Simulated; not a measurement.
# Si2SeRu2, r2SCAN: a self-consistent calculation at fixed positions

Program: an electronic-structure code (development build), plane waves with its own PAW datasets. The cell is a known structure type with other elements put in, at an estimated volume. It was generated, and needn't be a real material.

## Input

Lengths are in Å, energies in eV and positions fractional. Keys for the starting density, mixing and convergence are left out.

```yaml
crystal:
  lattice:
    - [0.0, 4.126939, 0.0]
    - [4.126939, 0.0, 0.0]
    - [2.063469, 2.063469, -4.728265]
  atoms:
    - { symbol: Si, position: [0.375, 0.375, 0.25] }
    - { symbol: Si, position: [0.625, 0.625, 0.75] }
    - { symbol: Se, position: [0.0, 0.0, 0.0] }
    - { symbol: Ru, position: [0.75, 0.25, 0.5] }
    - { symbol: Ru, position: [0.25, 0.75, 0.5] }
kpoints:
  mp_grid: { grid: [5, 5, 4], shift: [0.5, 0.5, 0.0] }
magnetization:
  spin_polarized: false
scf:
  occupations: { method: fermi_dirac, width: 0.0318 }
  lower_state_search: "off"
hamiltonian:
  pseudopotentials: { kind: paw }
  xc: r2scan
basis:
  ecutwfc: 500
```

## Result

- Free energy: -18537.5927 eV per cell, -3707.5185 eV per atom (its zero depends on the PAW datasets)
- Energy extrapolated to zero smearing: -18537.5873 eV per cell
- Valence electrons: 56
- k-points at the start of the run: 33
- Spin: not polarised

Electrons near each atom are the smooth valence density's integral over a sphere (radii in Å: Si 1.40, Se 1.40, Ru 1.40). The spheres may overlap, only waves up to 11 Å⁻¹ are summed, and the values aren't ionic charges.

| Atom | Electrons |
|---|---|
| Si 1 | 3.96 |
| Si 2 | 3.96 |
| Se 3 | 14.73 |
| Ru 4 | 15.44 |
| Ru 5 | 15.44 |

Long-wave Fourier components of the smooth valence density, as its integral over the cell times exp(-iG·r), in electrons:

| h k l | d, Å | Re | Im |
|---|---|---|---|
| 0 0 1 | 4.728 | -12.4 | 0.00 |
| 0 1 0 | 3.782 | 9.74 | 0.00 |
| 1 0 0 | 3.782 | 9.74 | 0.00 |
| 0 1 1 | 3.782 | 9.75 | 0.00 |
| 1 0 1 | 3.782 | 9.75 | 0.00 |
| 1 1 1 | 2.918 | -6.29 | 0.00 |
| 1 -1 0 | 2.918 | -6.28 | 0.00 |
| 0 1 -1 | 2.505 | 10.4 | 0.00 |
| 1 0 -1 | 2.505 | 10.4 | 0.00 |
| 0 1 2 | 2.505 | 10.4 | 0.00 |
| 1 0 2 | 2.505 | 10.4 | 0.00 |
| 1 1 0 | 2.483 | 25.2 | 0.00 |
| 1 -1 1 | 2.483 | 25.2 | 0.00 |
| 1 -1 -1 | 2.483 | 25.2 | 0.00 |

This state isn't known to be the ground state.
